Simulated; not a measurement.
# B2Co2Lu, r2SCAN +U: a self-consistent calculation at fixed positions

Program: an electronic-structure code (development build), plane waves with its own PAW datasets. The cell is a known structure type with other elements put in, then strained and with its atoms displaced. It was generated, and needn't be a real material.

## Input

Lengths are in Å, energies in eV and positions fractional. Keys for the starting density, mixing and convergence are left out.

```yaml
crystal:
  lattice:
    - [-0.051458, 3.523669, 0.011221]
    - [3.621256, -0.051458, -0.068701]
    - [1.868422, 1.722464, -4.375411]
  atoms:
    - { symbol: B, position: [0.404901, 0.391172, 0.265887] }
    - { symbol: B, position: [0.638513, 0.609511, 0.767318] }
    - { symbol: Co, position: [0.734277, 0.294977, 0.512377] }
    - { symbol: Co, position: [0.208421, 0.678618, 0.526037] }
    - { symbol: Lu, position: [0.970676, 0.028619, 0.044329] }
kpoints:
  mp_grid: { grid: [6, 6, 4], shift: [0.5, 0.5, 0.5] }
magnetization:
  spin_polarized: false
scf:
  occupations: { method: fermi_dirac }
  lower_state_search: "off"
hamiltonian:
  pseudopotentials: { kind: paw }
  xc: r2scan
  hubbard:
    projectors: all-electron-ortho-atomic
    sites: [{ species: Lu, l: f, u_eff: 6.43 }]
basis:
  ecutwfc: 500
```

## Result

- Free energy: -25321.0569 eV per cell, -5064.2114 eV per atom (its zero depends on the PAW datasets)
- Energy extrapolated to zero smearing: -25321.0151 eV per cell
- Valence electrons: 65
- k-points at the start of the run: 72
- Spin: not polarised

Electrons near each atom are the smooth valence density's integral over a sphere (radii in Å: B 1.15, Co 1.39, Lu 1.40). The spheres may overlap, only waves up to 11 Å⁻¹ are summed, and the values aren't ionic charges.

| Atom | Electrons |
|---|---|
| B 1 | 3.07 |
| B 2 | 3.01 |
| Co 3 | 17.61 |
| Co 4 | 17.65 |
| Lu 5 | 23.13 |

Eigenvalues of the Hubbard occupation matrices (for one spin):

- Lu 5 4f: 1.00 1.00 1.00 1.00 1.00 1.00 1.00

Long-wave Fourier components of the smooth valence density, as its integral over the cell times exp(-iG·r), in electrons:

| h k l | d, Å | Re | Im |
|---|---|---|---|
| 0 0 1 | 4.344 | -9.34 | -2.12 |
| 0 1 1 | 3.386 | 23.0 | -8.27 |
| 0 1 0 | 3.296 | 5.89 | -4.05 |
| 1 0 0 | 3.271 | 17.6 | 4.03 |
| 1 0 1 | 3.258 | 14.9 | -1.23 |
| 1 -1 0 | 2.561 | -5.48 | 3.05 |
| 1 1 1 | 2.489 | -4.09 | -7.59 |
| 0 1 2 | 2.304 | 5.97 | -8.95 |
| 1 0 -1 | 2.243 | 11.0 | 5.40 |
| 1 -1 -1 | 2.236 | 30.9 | 12.8 |
| 1 0 2 | 2.231 | 13.9 | -5.44 |
| 0 1 -1 | 2.220 | 22.8 | 3.12 |
| 1 1 2 | 2.180 | 30.6 | -6.63 |
| 1 -1 1 | 2.177 | 33.0 | 0.71 |

This state isn't known to be the ground state.
